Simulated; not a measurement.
# Ga2Na2K4P4, a composed functional: a self-consistent calculation at fixed positions

Program: an electronic-structure code (development build), plane waves with its own PAW datasets. The cell is a crystal's, with a point defect. It was generated, and needn't be a real material.

## Input

Lengths are in Å, energies in eV and positions fractional. Keys for the starting density, mixing and convergence are left out.

```yaml
crystal:
  lattice:
    - [0.005489, 0.034615, 6.370249]
    - [6.60482, 0.003567, 0.00567]
    - [3.303574, 7.189831, -3.14311]
  atoms:
    - { symbol: Ga, position: [0.743673, 0.468817, 0.037281] }
    - { symbol: Ga, position: [0.263316, 0.50862, 0.024549] }
    - { symbol: Na, position: [0.238053, 0.005035, 0.999578] }
    - { symbol: K, position: [0.787814, 0.0017, 0.019947] }
    - { symbol: P, position: [0.586564, 0.600424, 0.216869] }
    - { symbol: P, position: [0.419236, 0.416885, 0.808341] }
    - { symbol: P, position: [0.887933, 0.777248, 0.818668] }
    - { symbol: P, position: [0.076995, 0.212267, 0.158177] }
    - { symbol: K, position: [0.866312, 0.403815, 0.701606] }
    - { symbol: Na, position: [0.179458, 0.550095, 0.358343] }
    - { symbol: K, position: [0.662476, 0.070746, 0.337292] }
    - { symbol: K, position: [0.30681, 0.962283, 0.613535] }
kpoints:
  mp_grid: { grid: [3, 3, 3], shift: [0.0, 0.5, 0.5] }
magnetization:
  spin_polarized: false
scf:
  occupations: { method: fermi_dirac }
  lower_state_search: "off"
hamiltonian:
  pseudopotentials: { kind: paw }
  xc:
    exchange: { pbe: { weight: 1.0, kappa: 0.972, mu: 0.1295 } }
    correlation: lyp
basis:
  ecutwfc: 420
```

## Result

- Free energy: -19464.2188 eV per cell, -1622.0182 eV per atom (its zero depends on the PAW datasets)
- Energy extrapolated to zero smearing: -19464.2170 eV per cell
- Valence electrons: 100
- k-points at the start of the run: 14
- Spin: not polarised

Electrons near each atom are the smooth valence density's integral over a sphere (radii in Å: Ga 1.40, Na 1.40, K 1.40, P 1.39). The spheres may overlap, only waves up to 11 Å⁻¹ are summed, and the values aren't ionic charges.

| Atom | Electrons |
|---|---|
| Ga 1 | 12.17 |
| Ga 2 | 12.11 |
| Na 3 | 8.39 |
| K 4 | 8.09 |
| P 5 | 4.46 |
| P 6 | 4.42 |
| P 7 | 4.42 |
| P 8 | 4.65 |
| K 9 | 7.90 |
| Na 10 | 8.19 |
| K 11 | 7.87 |
| K 12 | 7.84 |

Long-wave Fourier components of the smooth valence density, as its integral over the cell times exp(-iG·r), in electrons:

| h k l | d, Å | Re | Im |
|---|---|---|---|
| 0 0 1 | 7.205 | 28.9 | -5.86 |
| 0 1 1 | 6.007 | -11.6 | -0.24 |
| 0 1 0 | 6.002 | -12.4 | -4.74 |
| 1 0 0 | 5.850 | 2.53 | -2.23 |
| 1 0 -1 | 5.803 | 1.81 | 0.01 |
| 1 1 0 | 4.589 | 3.22 | -0.62 |
| 1 -1 -1 | 4.581 | -0.79 | -1.62 |
| 0 1 2 | 3.887 | -2.09 | 1.44 |
| 1 1 1 | 3.886 | 17.8 | -3.76 |
| 0 1 -1 | 3.883 | -8.02 | -4.97 |
| 1 -1 0 | 3.878 | -8.60 | 1.49 |
| 1 1 -1 | 3.856 | -4.01 | -1.11 |
| 1 0 1 | 3.855 | 2.01 | 5.50 |
| 1 -1 -2 | 3.853 | 12.0 | -1.19 |

This state isn't known to be the ground state.
